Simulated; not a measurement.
# Si4Fe2Yb4, PBE +U: a self-consistent calculation at fixed positions

Program: an electronic-structure code (development build), plane waves with its own PAW datasets. The cell is a known structure type with other elements put in, then strained and with its atoms displaced. It was generated, and needn't be a real material.

## Input

Lengths are in Å, energies in eV and positions fractional. Keys for the starting density, mixing and convergence are left out.

```yaml
crystal:
  lattice:
    - [0.01405, 4.054153, 0.009564]
    - [5.382384, -2.009198, -0.025409]
    - [-0.419939, 2.005338, -8.636551]
  atoms:
    - { symbol: Si, position: [0.353759, 0.264015, 0.556027] }
    - { symbol: Si, position: [0.649, 0.733667, 0.446634] }
    - { symbol: Fe, position: [0.304113, 0.951031, 0.364953] }
    - { symbol: Fe, position: [0.71473, 0.069627, 0.627749] }
    - { symbol: Yb, position: [0.052252, 0.681632, 0.665519] }
    - { symbol: Yb, position: [0.01124, 0.330972, 0.311988] }
    - { symbol: Yb, position: [0.196794, 0.273496, 0.896764] }
    - { symbol: Yb, position: [0.825429, 0.740136, 0.109568] }
    - { symbol: Si, position: [0.493273, 0.871898, 0.881128] }
    - { symbol: Si, position: [0.48589, 0.105133, 0.118545] }
kpoints:
  mp_grid: { grid: [5, 4, 2], shift: [0.0, 0.0, 0.5] }
magnetization:
  spin_polarized: true
scf:
  occupations: { method: fermi_dirac }
hamiltonian:
  pseudopotentials: { kind: paw }
  xc: pbe
  hubbard:
    projectors: all-electron-ortho-atomic
    sites:
      - { species: Fe, l: d, u_eff: 5.71 }
      - { species: Yb, l: f, u_eff: 4.51 }
basis:
  ecutwfc: 420
```

## Result

- Free energy: -66680.1005 eV per cell, -6668.0100 eV per atom (its zero depends on the PAW datasets)
- Energy extrapolated to zero smearing: -66680.0181 eV per cell
- Valence electrons: 144
- k-points at the start of the run: 20
- Spin: collinear
- Total spin moment of the cell: about -0.1 μB

Electrons near each atom are the smooth valence density's integral over a sphere (radii in Å: Si 1.40, Fe 1.40, Yb 1.40). The spheres may overlap, only waves up to 11 Å⁻¹ are summed, and the values aren't ionic charges. The spin moments are the program's own, from other spheres that don't overlap.

| Atom | Electrons | Spin moment, μB |
|---|---|---|
| Si 1 | 3.61 | -0.01 |
| Si 2 | 3.59 | 0.01 |
| Fe 3 | 15.83 | -2.62 |
| Fe 4 | 15.80 | 2.62 |
| Yb 5 | 22.28 | 0.00 |
| Yb 6 | 22.24 | -0.01 |
| Yb 7 | 22.18 | -0.01 |
| Yb 8 | 22.23 | 0.00 |
| Si 9 | 3.52 | -0.03 |
| Si 10 | 3.66 | 0.02 |

Long-wave Fourier components of the smooth valence density, as its integral over the cell times exp(-iG·r), in electrons:

| h k l | d, Å | Re | Im |
|---|---|---|---|
| 0 0 1 | 8.643 | -6.67 | -2.54 |
| 0 1 0 | 5.384 | 6.96 | -0.42 |
| 0 1 -1 | 4.666 | -8.89 | -1.32 |
| 0 1 1 | 4.479 | -9.96 | -1.66 |
| 0 0 2 | 4.321 | -12.8 | -3.90 |
| 1 0 0 | 3.730 | 37.5 | -8.14 |
| 1 -1 1 | 3.707 | 40.2 | -3.99 |
| 1 0 1 | 3.698 | 7.54 | -1.11 |
| 1 -1 0 | 3.689 | -3.28 | 2.28 |
| 0 1 -2 | 3.447 | -39.5 | 2.43 |
| 0 1 2 | 3.298 | 52.4 | 0.82 |
| 1 0 -1 | 3.204 | -7.36 | 3.69 |
| 1 -1 2 | 3.181 | -1.38 | 1.83 |
| 1 -1 -1 | 3.147 | 38.2 | 3.16 |

This state isn't known to be the ground state.
